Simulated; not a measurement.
# CaMgCO6, RPBE: a self-consistent calculation at fixed positions

Program: an electronic-structure code (development build), plane waves with its own PAW datasets. The cell is a crystal's, with a point defect. It was generated, and needn't be a real material.

## Input

Lengths are in Å, energies in eV and positions fractional. Keys for the starting density, mixing and convergence are left out.

```yaml
crystal:
  lattice:
    - [4.795485, -0.139942, -0.082728]
    - [-2.518936, 4.256851, 0.09766]
    - [-2.52994, 1.537728, 5.501561]
  atoms:
    - { symbol: Ca, position: [0.997541, 0.993675, 0.005159] }
    - { symbol: Mg, position: [0.510088, 0.491863, 0.540097] }
    - { symbol: C, position: [0.757443, 0.241784, 0.264301] }
    - { symbol: O, position: [0.488416, 0.734774, 0.737022] }
    - { symbol: O, position: [0.267337, 0.034888, 0.728143] }
    - { symbol: O, position: [0.952027, 0.457973, 0.753745] }
    - { symbol: O, position: [0.511478, 0.314402, 0.25217] }
    - { symbol: O, position: [0.711175, 0.960604, 0.283045] }
    - { symbol: O, position: [0.027144, 0.496882, 0.229995] }
kpoints:
  mp_grid: { grid: [5, 5, 4], shift: [0.0, 0.5, 0.0] }
magnetization:
  spin_polarized: false
scf:
  occupations: { method: cold, width: 0.012 }
  lower_state_search: "off"
hamiltonian:
  pseudopotentials: { kind: paw }
  xc: rpbe
basis:
  ecutwfc: 420
```

## Result

- Free energy: -7410.8493 eV per cell, -823.4277 eV per atom (its zero depends on the PAW datasets)
- Energy extrapolated to zero smearing: -7410.8493 eV per cell
- Valence electrons: 60
- k-points at the start of the run: 51
- Spin: not polarised

Electrons near each atom are the smooth valence density's integral over a sphere (radii in Å: Ca 1.40, Mg 1.40, C 1.06, O 0.95). The spheres may overlap, only waves up to 11 Å⁻¹ are summed, and the values aren't ionic charges.

| Atom | Electrons |
|---|---|
| Ca 1 | 8.57 |
| Mg 2 | 9.41 |
| C 3 | 6.00 |
| O 4 | 5.32 |
| O 5 | 5.35 |
| O 6 | 5.38 |
| O 7 | 5.82 |
| O 8 | 6.02 |
| O 9 | 6.01 |

Long-wave Fourier components of the smooth valence density, as its integral over the cell times exp(-iG·r), in electrons:

| h k l | d, Å | Re | Im |
|---|---|---|---|
| 0 0 1 | 5.438 | -2.25 | -1.27 |
| 1 -1 -1 | 4.166 | -3.09 | -3.11 |
| 0 1 0 | 4.025 | -3.49 | -3.68 |
| 1 0 0 | 3.921 | -2.93 | 3.69 |
| 0 1 1 | 3.759 | 3.33 | -0.13 |
| 1 -1 0 | 3.713 | 4.23 | 0.21 |
| 1 0 -1 | 3.654 | 5.22 | 0.66 |
| 1 -1 -2 | 3.011 | 22.8 | 1.69 |
| 0 1 -1 | 2.883 | 17.0 | 0.88 |
| 1 0 1 | 2.853 | 22.0 | -2.38 |
| 0 0 2 | 2.719 | -14.5 | -4.08 |
| 0 1 2 | 2.604 | 1.67 | 6.91 |
| 1 0 -2 | 2.562 | 3.50 | -4.00 |
| 1 -1 1 | 2.539 | -0.61 | 2.59 |

This state isn't known to be the ground state.
